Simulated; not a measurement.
# Co2O2Cl2, PBE: a self-consistent calculation at fixed positions

Program: an electronic-structure code (development build), plane waves with its own PAW datasets. The cell is a known structure type with other elements put in, then strained and with its atoms displaced. It was generated, and needn't be a real material.

## Input

Lengths are in Å, energies in eV and positions fractional. Keys for the starting density, mixing and convergence are left out.

```yaml
crystal:
  lattice:
    - [3.838298, -0.010494, 0.030597]
    - [-0.022248, 7.905998, -0.055953]
    - [0.026925, -0.023226, 3.323706]
  atoms:
    - { symbol: Co, position: [0.998509, 0.102603, 0.486713] }
    - { symbol: Co, position: [0.511995, 0.901249, 0.003729] }
    - { symbol: O, position: [0.986591, 0.919522, 0.008851] }
    - { symbol: O, position: [0.508063, 0.079317, 0.480389] }
    - { symbol: Cl, position: [0.016393, 0.302346, 0.970771] }
    - { symbol: Cl, position: [0.506164, 0.699662, 0.49475] }
kpoints:
  mp_grid: { grid: [5, 3, 5], shift: [0.0, 0.0, 0.5] }
magnetization:
  spin_polarized: false
scf:
  occupations: { method: fermi_dirac }
  lower_state_search: "off"
hamiltonian:
  pseudopotentials: { kind: paw }
  xc: pbe
basis:
  ecutwfc: 420
```

## Result

- Free energy: -13544.9567 eV per cell, -2257.4928 eV per atom (its zero depends on the PAW datasets)
- Energy extrapolated to zero smearing: -13544.8794 eV per cell
- Valence electrons: 60
- k-points at the start of the run: 38
- Spin: not polarised

Electrons near each atom are the smooth valence density's integral over a sphere (radii in Å: Co 1.39, O 0.95, Cl 1.28). The spheres may overlap, only waves up to 11 Å⁻¹ are summed, and the values aren't ionic charges.

| Atom | Electrons |
|---|---|
| Co 1 | 16.90 |
| Co 2 | 16.96 |
| O 3 | 5.59 |
| O 4 | 5.58 |
| Cl 5 | 6.18 |
| Cl 6 | 6.17 |

Long-wave Fourier components of the smooth valence density, as its integral over the cell times exp(-iG·r), in electrons:

| h k l | d, Å | Re | Im |
|---|---|---|---|
| 0 1 0 | 7.905 | 31.9 | -0.25 |
| 0 2 0 | 3.953 | 6.20 | -0.07 |
| 1 0 0 | 3.838 | 0.02 | 1.57 |
| 1 -1 0 | 3.460 | 0.91 | 20.4 |
| 1 1 0 | 3.445 | -1.35 | -17.2 |
| 0 0 1 | 3.323 | 0.00 | -1.63 |
| 0 1 -1 | 3.079 | 0.05 | 14.3 |
| 0 1 1 | 3.048 | 0.33 | 10.4 |
| 1 -2 0 | 2.761 | 0.08 | 13.0 |
| 1 2 0 | 2.746 | -1.16 | -11.5 |
| 0 3 0 | 2.635 | -2.38 | 0.19 |
| 0 2 -1 | 2.561 | 1.81 | 32.5 |
| 1 0 1 | 2.532 | -9.68 | 0.68 |
| 0 2 1 | 2.526 | -0.64 | 30.1 |

This state isn't known to be the ground state.
